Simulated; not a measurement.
# CaF5NPd, r2SCAN: a self-consistent calculation at fixed positions

Program: an electronic-structure code (development build), plane waves with its own PAW datasets. The cell is a crystal's, with a point defect. It was generated, and needn't be a real material.

## Input

Lengths are in Å, energies in eV and positions fractional. Keys for the starting density, mixing and convergence are left out.

```yaml
crystal:
  lattice:
    - [2.74306, 4.68654, -0.009104]
    - [-2.426651, 4.503861, 0.111131]
    - [-2.644788, 1.495588, 5.111115]
  atoms:
    - { symbol: Ca, position: [0.498769, 0.005383, 0.500775] }
    - { symbol: F, position: [0.260737, 0.834328, 0.801219] }
    - { symbol: F, position: [0.896773, 0.450421, 0.794438] }
    - { symbol: "N", position: [0.636758, 0.125182, 0.770162] }
    - { symbol: F, position: [0.741906, 0.141262, 0.211483] }
    - { symbol: F, position: [0.103057, 0.548525, 0.198294] }
    - { symbol: F, position: [0.377685, 0.893371, 0.206442] }
    - { symbol: Pd, position: [0.976568, 0.015222, 0.992944] }
kpoints:
  mp_grid: { grid: [4, 5, 4], shift: [0.0, 0.5, 0.5] }
magnetization:
  spin_polarized: false
scf:
  occupations: { method: fermi_dirac }
  lower_state_search: "off"
hamiltonian:
  pseudopotentials: { kind: paw }
  xc: r2scan
basis:
  ecutwfc: 500
```

## Result

- Free energy: -13238.2803 eV per cell, -1654.7850 eV per atom (its zero depends on the PAW datasets)
- Energy extrapolated to zero smearing: -13238.1508 eV per cell
- Valence electrons: 68
- k-points at the start of the run: 40
- Spin: not polarised

Electrons near each atom are the smooth valence density's integral over a sphere (radii in Å: Ca 1.40, F 0.96, N 1.02, Pd 1.40). The spheres may overlap, only waves up to 11 Å⁻¹ are summed, and the values aren't ionic charges.

| Atom | Electrons |
|---|---|
| Ca 1 | 8.63 |
| F 2 | 6.68 |
| F 3 | 6.83 |
| N 4 | 4.46 |
| F 5 | 6.72 |
| F 6 | 6.80 |
| F 7 | 6.68 |
| Pd 8 | 18.30 |

Long-wave Fourier components of the smooth valence density, as its integral over the cell times exp(-iG·r), in electrons:

| h k l | d, Å | Re | Im |
|---|---|---|---|
| 0 0 1 | 5.029 | 17.0 | -1.37 |
| 1 0 0 | 4.395 | 8.71 | 0.71 |
| 1 1 0 | 4.358 | 8.90 | -0.62 |
| 0 1 1 | 4.252 | 7.23 | -1.90 |
| 1 0 -1 | 4.003 | 23.7 | -1.66 |
| 1 1 1 | 3.962 | 27.5 | 1.52 |
| 0 1 0 | 3.697 | 22.1 | 0.11 |
| 0 1 2 | 2.929 | 13.4 | -2.12 |
| 1 0 1 | 2.884 | 15.3 | 2.56 |
| 1 1 -1 | 2.879 | 10.3 | -2.24 |
| 2 1 0 | 2.715 | 3.48 | 4.04 |
| 1 -1 -1 | 2.578 | 0.38 | 0.60 |
| 1 0 -2 | 2.564 | 4.22 | -0.28 |
| 1 2 1 | 2.552 | 1.51 | -1.84 |

This state isn't known to be the ground state.
